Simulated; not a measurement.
# As4Pa2, PBE with spin-orbit coupling: a self-consistent calculation at fixed positions

Program: an electronic-structure code (development build), plane waves with its own PAW datasets. The cell is strained, with displaced atoms. It was generated, and needn't be a real material.

## Input

Lengths are in Å, energies in eV and positions fractional. Keys for the starting density, mixing and convergence are left out.

```yaml
crystal:
  lattice:
    - [3.872964, -0.027803, -0.09708]
    - [-0.027803, 3.82645, 0.141601]
    - [-0.198832, 0.290019, 8.317934]
  atoms:
    - { symbol: As, position: [0.92599, 0.481118, 0.316372] }
    - { symbol: As, position: [0.487987, 0.986753, 0.672803] }
    - { symbol: As, position: [0.992528, 0.957407, 0.988549] }
    - { symbol: As, position: [0.502235, 0.510368, 0.995531] }
    - { symbol: Pa, position: [0.007527, 0.505161, 0.74514] }
    - { symbol: Pa, position: [0.530003, 0.965891, 0.273332] }
kpoints:
  mp_grid: { grid: [5, 5, 2], shift: [0.0, 0.0, 0.0] }
magnetization:
  noncollinear: true
  spin_orbit: true
scf:
  occupations: { method: gaussian, width: 0.2886 }
hamiltonian:
  pseudopotentials: { kind: paw_fr }
  xc: pbe
basis:
  ecutwfc: 420
```

## Result

- Free energy: -46881.3009 eV per cell, -7813.5502 eV per atom (its zero depends on the PAW datasets)
- Energy extrapolated to zero smearing: -46881.2108 eV per cell
- Valence electrons: 86
- k-points at the start of the run: 26
- Spin: spinor wavefunctions, with every site's spin moment under 0.01 μB

Electrons near each atom are the smooth valence density's integral over a sphere (radii in Å: As 1.40, Pa 1.40). The spheres may overlap, only waves up to 11 Å⁻¹ are summed, and the values aren't ionic charges.

| Atom | Electrons |
|---|---|
| As 1 | 14.68 |
| As 2 | 14.43 |
| As 3 | 14.37 |
| As 4 | 14.36 |
| Pa 5 | 9.91 |
| Pa 6 | 9.95 |

Long-wave Fourier components of the smooth valence density, as its integral over the cell times exp(-iG·r), in electrons:

| h k l | d, Å | Re | Im |
|---|---|---|---|
| 0 0 1 | 8.294 | 13.9 | 1.11 |
| 0 0 2 | 4.147 | -5.71 | 3.10 |
| 1 0 0 | 3.869 | -1.08 | 6.06 |
| 0 1 0 | 3.819 | -0.51 | 5.04 |
| 1 0 -1 | 3.573 | -5.01 | 5.23 |
| 0 1 1 | 3.567 | -2.99 | 12.0 |
| 1 0 1 | 3.443 | 8.47 | -7.79 |
| 0 1 -1 | 3.379 | -0.53 | -5.25 |
| 0 1 2 | 2.915 | 1.78 | -10.9 |
| 1 0 -2 | 2.900 | 3.58 | -16.8 |
| 0 0 3 | 2.765 | 39.3 | 4.42 |
| 1 0 2 | 2.764 | -4.77 | 11.3 |
| 1 -1 0 | 2.734 | -7.04 | -3.15 |
| 0 1 -2 | 2.715 | -0.04 | 15.1 |

This state isn't known to be the ground state.
